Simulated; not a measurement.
# Rh8Sr4, r2SCAN: a self-consistent calculation at fixed positions

Program: an electronic-structure code (development build), plane waves with its own PAW datasets. The cell is a slab in vacuum. It was generated, and needn't be a real material.

## Input

Lengths are in Å, energies in eV and positions fractional. Keys for the starting density, mixing and convergence are left out.

```yaml
crystal:
  lattice:
    - [5.396307, 0.0, 0.0]
    - [-0.002381, 5.395618, 0.0]
    - [0.0, 0.0, 19.43056]
  atoms:
    - { symbol: Rh, position: [0.577965, 0.697592, 0.02471] }
    - { symbol: Rh, position: [0.104114, 0.203651, 0.223141] }
    - { symbol: Rh, position: [0.58193, 0.177663, 0.02864] }
    - { symbol: Rh, position: [0.048902, 0.671244, 0.219767] }
    - { symbol: Rh, position: [0.801968, 0.939995, 0.136657] }
    - { symbol: Rh, position: [0.385738, 0.338962, 0.325522] }
    - { symbol: Rh, position: [0.295682, 0.976957, 0.137219] }
    - { symbol: Rh, position: [0.826735, 0.469746, 0.323164] }
    - { symbol: Sr, position: [0.559601, 0.494159, 0.174903] }
    - { symbol: Sr, position: [0.071245, 0.944376, 0.369932] }
    - { symbol: Sr, position: [0.072395, 0.448573, 0.069296] }
    - { symbol: Sr, position: [0.617305, 0.97941, 0.265951] }
kpoints:
  mp_grid: { grid: [4, 4, 1], shift: [0.0, 0.0, 0.0] }
magnetization:
  spin_polarized: false
scf:
  occupations: { method: methfessel_paxton, width: 0.0167 }
  lower_state_search: "off"
hamiltonian:
  pseudopotentials: { kind: paw }
  xc: r2scan
basis:
  ecutwfc: 500
```

## Result

- Free energy: -65538.5570 eV per cell, -5461.5464 eV per atom (its zero depends on the PAW datasets)
- Energy extrapolated to zero smearing: -65538.5569 eV per cell
- Valence electrons: 176
- k-points at the start of the run: 10
- Spin: not polarised

Electrons near each atom are the smooth valence density's integral over a sphere (radii in Å: Rh 1.40, Sr 1.40). The spheres may overlap, only waves up to 11 Å⁻¹ are summed, and the values aren't ionic charges.

| Atom | Electrons |
|---|---|
| Rh 1 | 16.05 |
| Rh 2 | 16.50 |
| Rh 3 | 16.06 |
| Rh 4 | 16.41 |
| Rh 5 | 16.36 |
| Rh 6 | 16.30 |
| Rh 7 | 16.40 |
| Rh 8 | 16.26 |
| Sr 9 | 8.26 |
| Sr 10 | 8.08 |
| Sr 11 | 8.10 |
| Sr 12 | 8.40 |

Long-wave Fourier components of the smooth valence density, as its integral over the cell times exp(-iG·r), in electrons:

| h k l | d, Å | Re | Im |
|---|---|---|---|
| 0 0 1 | 19.431 | 51.6 | -124 |
| 0 0 2 | 9.715 | -33.0 | -31.5 |
| 0 0 3 | 6.477 | 18.2 | -3.51 |
| 1 0 0 | 5.396 | -3.08 | 5.32 |
| 0 1 0 | 5.396 | 4.55 | -7.35 |
| 1 0 1 | 5.199 | -23.2 | -3.34 |
| 1 0 -1 | 5.199 | -15.0 | 23.3 |
| 0 1 1 | 5.199 | 6.50 | 6.71 |
| 0 1 -1 | 5.199 | 21.8 | 10.5 |
| 0 0 4 | 4.858 | 4.05 | -21.8 |
| 1 0 2 | 4.717 | -32.1 | 15.9 |
| 1 0 -2 | 4.717 | -30.8 | 13.6 |
| 0 1 2 | 4.717 | 19.3 | -17.6 |
| 0 1 -2 | 4.717 | -9.28 | 31.9 |

This state isn't known to be the ground state.
